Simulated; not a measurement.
# Rh4Ti4As4, revPBE: a self-consistent calculation at fixed positions

Program: an electronic-structure code (development build), plane waves with its own PAW datasets. The cell is strained, with displaced atoms. It was generated, and needn't be a real material.

## Input

Lengths are in Å, energies in eV and positions fractional. Keys for the starting density, mixing and convergence are left out.

```yaml
crystal:
  lattice:
    - [6.356168, -0.033021, 0.094142]
    - [-0.019894, 3.731933, -0.027673]
    - [0.109808, -0.053576, 7.421972]
  atoms:
    - { symbol: Rh, position: [0.844145, 0.228475, 0.063279] }
    - { symbol: Rh, position: [0.629617, 0.726625, 0.567402] }
    - { symbol: Rh, position: [0.342137, 0.207865, 0.440453] }
    - { symbol: Rh, position: [0.134632, 0.74321, 0.954036] }
    - { symbol: Ti, position: [0.95547, 0.241385, 0.69827] }
    - { symbol: Ti, position: [0.513132, 0.703277, 0.181659] }
    - { symbol: Ti, position: [0.457508, 0.286716, 0.832723] }
    - { symbol: Ti, position: [0.032429, 0.763192, 0.303282] }
    - { symbol: As, position: [0.237594, 0.2316, 0.129793] }
    - { symbol: As, position: [0.24906, 0.783303, 0.660179] }
    - { symbol: As, position: [0.746594, 0.252778, 0.357143] }
    - { symbol: As, position: [0.753507, 0.73657, 0.880002] }
kpoints:
  mp_grid: { grid: [3, 5, 3], shift: [0.0, 0.0, 0.5] }
magnetization:
  spin_polarized: false
scf:
  occupations: { method: fermi_dirac }
  lower_state_search: "off"
hamiltonian:
  pseudopotentials: { kind: paw }
  xc: revpbe
basis:
  ecutwfc: 420
```

## Result

- Free energy: -55093.7782 eV per cell, -4591.1482 eV per atom (its zero depends on the PAW datasets)
- Energy extrapolated to zero smearing: -55093.6982 eV per cell
- Valence electrons: 176
- k-points at the start of the run: 23
- Spin: not polarised

Electrons near each atom are the smooth valence density's integral over a sphere (radii in Å: Rh 1.40, Ti 1.40, As 1.40). The spheres may overlap, only waves up to 11 Å⁻¹ are summed, and the values aren't ionic charges.

| Atom | Electrons |
|---|---|
| Rh 1 | 16.86 |
| Rh 2 | 16.51 |
| Rh 3 | 16.55 |
| Rh 4 | 16.88 |
| Ti 5 | 10.95 |
| Ti 6 | 11.00 |
| Ti 7 | 11.03 |
| Ti 8 | 11.03 |
| As 9 | 14.88 |
| As 10 | 14.74 |
| As 11 | 14.68 |
| As 12 | 14.79 |

Long-wave Fourier components of the smooth valence density, as the integral over the cell of the density times exp(-iG·r), in electrons:

| h k l | d, Å | Re | Im |
|---|---|---|---|
| 0 0 1 | 7.419 | 7.01 | -1.04 |
| 1 0 0 | 6.354 | 0.69 | -1.54 |
| 1 0 1 | 4.898 | 18.8 | -0.64 |
| 1 0 -1 | 4.757 | 18.1 | 1.88 |
| 0 1 0 | 3.732 | 1.85 | 0.03 |
| 0 0 2 | 3.709 | 6.07 | -1.14 |
| 0 1 -1 | 3.353 | 17.1 | 3.11 |
| 0 1 1 | 3.314 | -23.9 | -0.51 |
| 1 0 2 | 3.245 | -14.2 | 1.53 |
| 1 -1 0 | 3.232 | 3.68 | -5.55 |
| 1 1 0 | 3.203 | 6.65 | -7.02 |
| 2 0 0 | 3.177 | -24.8 | 0.26 |
| 1 0 -2 | 3.163 | 10.0 | 1.62 |
| 1 -1 1 | 2.993 | -1.34 | 2.77 |

This state isn't known to be the ground state.
